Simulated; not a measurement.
# Ni4As4Ca2, a composed functional: a self-consistent calculation at fixed positions

Program: an electronic-structure code (development build), plane waves with its own PAW datasets. The cell is a known structure type with other elements put in, at an estimated volume. It was generated, and needn't be a real material.

## Input

Lengths are in Å, energies in eV and positions fractional. Keys for the starting density, mixing and convergence are left out.

```yaml
crystal:
  lattice:
    - [3.811294, 0.0, 0.0]
    - [-1.905647, 3.30068, 0.0]
    - [0.0, 0.0, 16.28634]
  atoms:
    - { symbol: Ni, position: [0.33333, 0.66667, 0.17198] }
    - { symbol: Ni, position: [0.66667, 0.33333, 0.67198] }
    - { symbol: Ni, position: [0.33333, 0.66667, 0.32802] }
    - { symbol: Ni, position: [0.66667, 0.33333, 0.82802] }
    - { symbol: As, position: [0.33333, 0.66667, 0.60362] }
    - { symbol: As, position: [0.66667, 0.33333, 0.10362] }
    - { symbol: As, position: [0.33333, 0.66667, 0.89638] }
    - { symbol: As, position: [0.66667, 0.33333, 0.39638] }
    - { symbol: Ca, position: [0.0, 0.0, 0.0] }
    - { symbol: Ca, position: [0.0, 0.0, 0.5] }
kpoints:
  mp_grid: { grid: [3, 3, 1], shift: [0, 0, 0] }
magnetization:
  spin_polarized: false
scf:
  occupations: { method: fermi_dirac }
hamiltonian:
  pseudopotentials: { kind: paw }
  xc:
    exchange: pbe
    correlation: pbe
    exx: { coeff: 0.307, omega: 0.129 }
basis:
  ecutwfc: 420
```

## Result

The hybrid ran on the mesh above. Its free energy and density were then corrected to a 5×5×2 mesh, by adding the change that a PBE run showed between the two meshes.

- Free energy: -46414.3157 eV per cell, -4641.4316 eV per atom (its zero depends on the PAW datasets)
- Valence electrons: 152
- k-points at the start of the run: 3
- Spin: not polarised

Electrons near each atom are the smooth valence density's integral over a sphere (radii in Å: Ni 1.38, As 1.40, Ca 1.40). The spheres may overlap, only waves up to 11 Å⁻¹ are summed, and the values aren't ionic charges.

| Atom | Electrons |
|---|---|
| Ni 1 | 17.43 |
| Ni 2 | 17.43 |
| Ni 3 | 17.43 |
| Ni 4 | 17.43 |
| As 5 | 14.16 |
| As 6 | 14.16 |
| As 7 | 14.16 |
| As 8 | 14.16 |
| Ca 9 | 8.62 |
| Ca 10 | 8.62 |

Long-wave Fourier components of the smooth valence density, as its integral over the cell times exp(-iG·r), in electrons:

| h k l | d, Å | Re | Im |
|---|---|---|---|
| 0 0 2 | 8.143 | -5.47 | 0.00 |
| 0 0 4 | 4.072 | -50.2 | 0.00 |
| 0 1 0 | 3.301 | -37.8 | 0.00 |
| 1 0 0 | 3.301 | -37.8 | 0.00 |
| 1 -1 0 | 3.301 | -37.8 | 0.00 |
| 0 1 1 | 3.235 | 20.9 | 0.00 |
| 0 1 -1 | 3.235 | -20.9 | 0.00 |
| 1 0 1 | 3.235 | -20.9 | 0.00 |
| 1 0 -1 | 3.235 | 20.9 | 0.00 |
| 1 -1 1 | 3.235 | 20.9 | 0.00 |
| 1 -1 -1 | 3.235 | -20.9 | 0.00 |
| 0 1 2 | 3.059 | 21.1 | 0.00 |
| 0 1 -2 | 3.059 | 21.1 | 0.00 |
| 1 0 2 | 3.059 | 21.1 | 0.00 |

This state isn't known to be the ground state.
